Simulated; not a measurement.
# Sr2ZnN2, PBEsol: a self-consistent calculation at fixed positions

Program: an electronic-structure code (development build), plane waves with its own PAW datasets. The cell is a known structure type with other elements put in, at an estimated volume. It was generated, and needn't be a real material.

## Input

Lengths are in Å, energies in eV and positions fractional. Keys for the starting density, mixing and convergence are left out.

```yaml
crystal:
  lattice:
    - [0.0, 4.044201, 0.0]
    - [4.044201, 0.0, 0.0]
    - [2.0221, 2.0221, -6.358025]
  atoms:
    - { symbol: Sr, position: [0.3443, 0.3443, 0.3114] }
    - { symbol: Sr, position: [0.6557, 0.6557, 0.6886] }
    - { symbol: Zn, position: [0.0, 0.0, 0.0] }
    - { symbol: "N", position: [0.1411, 0.1411, 0.7178] }
    - { symbol: "N", position: [0.8589, 0.8589, 0.2822] }
kpoints:
  mp_grid: { grid: [5, 5, 3], shift: [0.5, 0.5, 0.0] }
magnetization:
  spin_polarized: false
scf:
  occupations: { method: fermi_dirac }
  lower_state_search: "off"
hamiltonian:
  pseudopotentials: { kind: paw }
  xc: pbesol
basis:
  ecutwfc: 420
```

## Result

- Free energy: -11025.1776 eV per cell, -2205.0355 eV per atom (its zero depends on the PAW datasets)
- Energy extrapolated to zero smearing: -11025.1770 eV per cell
- Valence electrons: 42
- k-points at the start of the run: 24
- Spin: not polarised

Electrons near each atom are the smooth valence density's integral over a sphere (radii in Å: Sr 1.40, Zn 1.40, N 1.02). The spheres may overlap, only waves up to 11 Å⁻¹ are summed, and the values aren't ionic charges.

| Atom | Electrons |
|---|---|
| Sr 1 | 8.04 |
| Sr 2 | 8.04 |
| Zn 3 | 12.16 |
| N 4 | 4.72 |
| N 5 | 4.72 |

Long-wave Fourier components of the smooth valence density, as its integral over the cell times exp(-iG·r), in electrons:

| h k l | d, Å | Re | Im |
|---|---|---|---|
| 0 0 1 | 6.358 | 2.81 | 0.00 |
| 0 1 0 | 3.854 | 8.10 | 0.00 |
| 0 1 1 | 3.854 | 8.10 | 0.00 |
| 1 0 0 | 3.854 | 8.10 | 0.00 |
| 1 0 1 | 3.854 | 8.10 | 0.00 |
| 0 0 2 | 3.179 | -5.49 | 0.00 |
| 0 1 2 | 2.926 | 11.1 | 0.00 |
| 0 1 -1 | 2.926 | 11.1 | 0.00 |
| 1 0 2 | 2.926 | 11.1 | 0.00 |
| 1 0 -1 | 2.926 | 11.1 | 0.00 |
| 1 1 1 | 2.860 | 23.5 | 0.00 |
| 1 -1 0 | 2.860 | 23.5 | 0.00 |
| 1 1 0 | 2.608 | 3.50 | 0.00 |
| 1 1 2 | 2.608 | 3.50 | 0.00 |

This state isn't known to be the ground state.
